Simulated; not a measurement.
# Sn5Te5, a composed functional: a self-consistent calculation at fixed positions

Program: an electronic-structure code (development build), plane waves with its own PAW datasets. The cell is a slab in vacuum. It was generated, and needn't be a real material.

## Input

Lengths are in Å, energies in eV and positions fractional. Keys for the starting density, mixing and convergence are left out.

```yaml
crystal:
  lattice:
    - [4.29523, 0.0, 0.0]
    - [-0.197073, 6.141192, 0.0]
    - [0.0, 0.0, 18.244864]
  atoms:
    - { symbol: Sn, position: [0.734452, 0.235486, 0.081498] }
    - { symbol: Sn, position: [0.242865, 0.779023, 0.175925] }
    - { symbol: Sn, position: [0.736049, 0.241831, 0.29342] }
    - { symbol: Sn, position: [0.312928, 0.853181, 0.396335] }
    - { symbol: Sn, position: [0.72183, 0.357528, 0.516708] }
    - { symbol: Te, position: [0.654597, 0.768105, 0.064759] }
    - { symbol: Te, position: [0.270455, 0.27909, 0.192663] }
    - { symbol: Te, position: [0.705889, 0.781933, 0.315893] }
    - { symbol: Te, position: [0.265803, 0.323632, 0.427971] }
    - { symbol: Te, position: [0.720999, 0.837567, 0.530509] }
kpoints:
  mp_grid: { grid: [4, 3, 1], shift: [0.0, 0.5, 0.0] }
magnetization:
  spin_polarized: false
scf:
  occupations: { method: fermi_dirac }
  lower_state_search: "off"
hamiltonian:
  pseudopotentials: { kind: paw }
  xc: { exchange: { rpw86: 0.3, pbe: 0.7 }, correlation: pbe }
basis:
  ecutwfc: 420
```

## Result

- Free energy: -65168.8995 eV per cell, -6516.8900 eV per atom (its zero depends on the PAW datasets)
- Energy extrapolated to zero smearing: -65168.8444 eV per cell
- Valence electrons: 150
- k-points at the start of the run: 7
- Spin: not polarised

Electrons near each atom are the smooth valence density's integral over a sphere (radii in Å: Sn 1.40, Te 1.40). The spheres may overlap, only waves up to 11 Å⁻¹ are summed, and the values aren't ionic charges.

| Atom | Electrons |
|---|---|
| Sn 1 | 12.14 |
| Sn 2 | 12.20 |
| Sn 3 | 12.25 |
| Sn 4 | 12.53 |
| Sn 5 | 12.28 |
| Te 6 | 14.14 |
| Te 7 | 14.23 |
| Te 8 | 14.43 |
| Te 9 | 14.26 |
| Te 10 | 14.06 |

Long-wave Fourier components of the smooth valence density, as its integral over the cell times exp(-iG·r), in electrons:

| h k l | d, Å | Re | Im |
|---|---|---|---|
| 0 0 1 | 18.245 | -26.1 | -78.2 |
| 0 0 2 | 9.122 | 16.1 | -8.54 |
| 0 1 0 | 6.141 | 6.57 | 1.48 |
| 0 0 3 | 6.082 | -18.4 | -17.0 |
| 0 1 1 | 5.820 | -1.28 | -3.18 |
| 0 1 -1 | 5.820 | 3.76 | 6.47 |
| 0 1 2 | 5.094 | -2.80 | 5.06 |
| 0 1 -2 | 5.094 | -2.04 | 3.01 |
| 0 0 4 | 4.561 | 3.36 | -16.6 |
| 0 1 3 | 4.321 | 9.59 | 11.2 |
| 0 1 -3 | 4.321 | 5.49 | 13.0 |
| 1 0 0 | 4.293 | -22.2 | 20.3 |
| 1 0 1 | 4.179 | -2.92 | 8.71 |
| 1 0 -1 | 4.179 | 7.44 | -11.7 |

This state isn't known to be the ground state.
